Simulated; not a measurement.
# TeF3, a composed functional: a self-consistent calculation at fixed positions

Program: an electronic-structure code (development build), plane waves with its own PAW datasets. The system is an isolated atom, molecule or cluster in a periodic box.

## Input

Lengths are in Å, energies in eV and positions fractional. Keys for the starting density, mixing and convergence are left out.

```yaml
crystal:
  lattice:
    - [12.201131, 0.0, 0.0]
    - [0.0, 13.718024, 0.0]
    - [0.0, 0.0, 13.048983]
  atoms:
    - { symbol: Te, position: [0.46333972, 0.505987678, 0.448177948] }
    - { symbol: F, position: [0.435306273, 0.531764731, 0.592977555] }
    - { symbol: F, position: [0.550719074, 0.387171578, 0.446418315] }
    - { symbol: F, position: [0.564693727, 0.612828422, 0.407022445] }
kpoints:
  mp_grid: { grid: [1, 1, 1], shift: [0.0, 0.0, 0.0] }
magnetization:
  spin_polarized: false
scf:
  occupations: { method: gaussian, width: 0.0177 }
  lower_state_search: "off"
hamiltonian:
  pseudopotentials: { kind: paw }
  xc: { exchange: { rpbe: 0.73, pbe: 0.27 }, correlation: pbe }
basis:
  ecutwfc: 420
```

## Result

- Free energy: -9413.0416 eV per cell, -2353.2604 eV per atom (its zero depends on the PAW datasets)
- Energy extrapolated to zero smearing: -9413.0366 eV per cell
- Valence electrons: 37
- k-points at the start of the run: 1
- Spin: not polarised

Electrons near each atom are the smooth valence density's integral over a sphere (radii in Å: Te 1.40, F 0.96). The spheres may overlap, only waves up to 11 Å⁻¹ are summed, and the values aren't ionic charges.

| Atom | Electrons |
|---|---|
| Te 1 | 14.20 |
| F 2 | 6.66 |
| F 3 | 6.67 |
| F 4 | 6.65 |

Long-wave Fourier components of the smooth valence density, as its integral over the cell times exp(-iG·r), in electrons:

| h k l | d, Å | Re | Im |
|---|---|---|---|
| 0 1 0 | 13.718 | -32.6 | 1.99 |
| 0 0 1 | 13.049 | -32.6 | -7.09 |
| 1 0 0 | 12.201 | -34.1 | -1.11 |
| 0 1 1 | 9.455 | 29.2 | 4.32 |
| 0 1 -1 | 9.455 | 28.4 | -6.68 |
| 1 1 0 | 9.117 | 30.4 | 0.53 |
| 1 -1 0 | 9.117 | 29.8 | 3.88 |
| 1 0 1 | 8.912 | 32.8 | 7.60 |
| 1 0 -1 | 8.912 | 27.4 | -5.64 |
| 1 1 1 | 7.473 | -29.5 | -5.36 |
| 1 1 -1 | 7.473 | -24.5 | 3.39 |
| 1 -1 1 | 7.473 | -28.0 | -8.84 |
| 1 -1 -1 | 7.473 | -24.4 | 3.07 |
| 0 2 0 | 6.859 | 21.9 | -3.70 |

This state isn't known to be the ground state.
